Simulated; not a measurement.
# In2Ho2, PBE +U: a self-consistent calculation at fixed positions

Program: an electronic-structure code (development build), plane waves with its own PAW datasets. The cell is a known structure type with other elements put in, at an estimated volume. It was generated, and needn't be a real material.

## Input

Lengths are in Å, energies in eV and positions fractional. Keys for the starting density, mixing and convergence are left out.

```yaml
crystal:
  lattice:
    - [0.0, 3.82264623, 3.82264623]
    - [3.82264623, 0.0, 3.82264623]
    - [3.82264623, 3.82264623, 0.0]
  atoms:
    - { symbol: In, position: [0.5, 0.5, 0.5] }
    - { symbol: In, position: [0.75, 0.75, 0.75] }
    - { symbol: Ho, position: [0.0, 0.0, 0.0], spin: 4.0 }
    - { symbol: Ho, position: [0.25, 0.25, 0.25], spin: -4.0 }
kpoints:
  mp_grid: { grid: [4, 4, 4], shift: [0.0, 0.0, 0.0] }
magnetization:
  spin_polarized: true
scf:
  occupations: { method: fermi_dirac }
hamiltonian:
  pseudopotentials: { kind: paw }
  xc: pbe
  hubbard:
    projectors: all-electron-ortho-atomic
    sites: [{ species: Ho, l: f, u_eff: 3.32 }]
basis:
  ecutwfc: 420
```

## Result

- Free energy: -33834.2266 eV per cell, -8458.5567 eV per atom (its zero depends on the PAW datasets)
- Energy extrapolated to zero smearing: -33834.1740 eV per cell
- Valence electrons: 68
- k-points at the start of the run: 36 (the crystal's symmetry wasn't imposed)
- Spin: collinear
- Total spin moment of the cell: about 0.0 μB

Electrons near each atom are the smooth valence density's integral over a sphere (radii in Å: In 1.40, Ho 1.40). The spheres may overlap, only waves up to 11 Å⁻¹ are summed, and the values aren't ionic charges. The spin moments are the program's own, from other spheres that don't overlap.

| Atom | Electrons | Spin moment, μB |
|---|---|---|
| In 1 | 11.43 | 0.00 |
| In 2 | 11.43 | 0.00 |
| Ho 3 | 19.02 | 3.12 |
| Ho 4 | 19.02 | -3.12 |

Long-wave Fourier components of the smooth valence density, as its integral over the cell times exp(-iG·r), in electrons:

| h k l | d, Å | Re | Im |
|---|---|---|---|
| 0 0 1 | 4.414 | 6.78 | -6.78 |
| 0 1 0 | 4.414 | 6.78 | -6.78 |
| 1 0 0 | 4.414 | 6.78 | -6.78 |
| 1 1 1 | 4.414 | 6.78 | 6.78 |
| 0 1 -1 | 2.703 | 38.9 | 0.00 |
| 1 0 -1 | 2.703 | 38.9 | 0.00 |
| 1 1 2 | 2.703 | 38.9 | 0.00 |
| 1 -1 0 | 2.703 | 38.9 | 0.00 |
| 1 2 1 | 2.703 | 38.9 | 0.00 |
| 2 1 1 | 2.703 | 38.9 | 0.00 |
| 0 1 2 | 2.305 | 5.41 | 5.41 |
| 0 2 1 | 2.305 | 5.41 | 5.41 |
| 1 0 2 | 2.305 | 5.41 | 5.41 |
| 1 1 -1 | 2.305 | 5.41 | -5.41 |

This state isn't known to be the ground state. An open f shell has many self-consistent states, and a run often ends in a higher one.
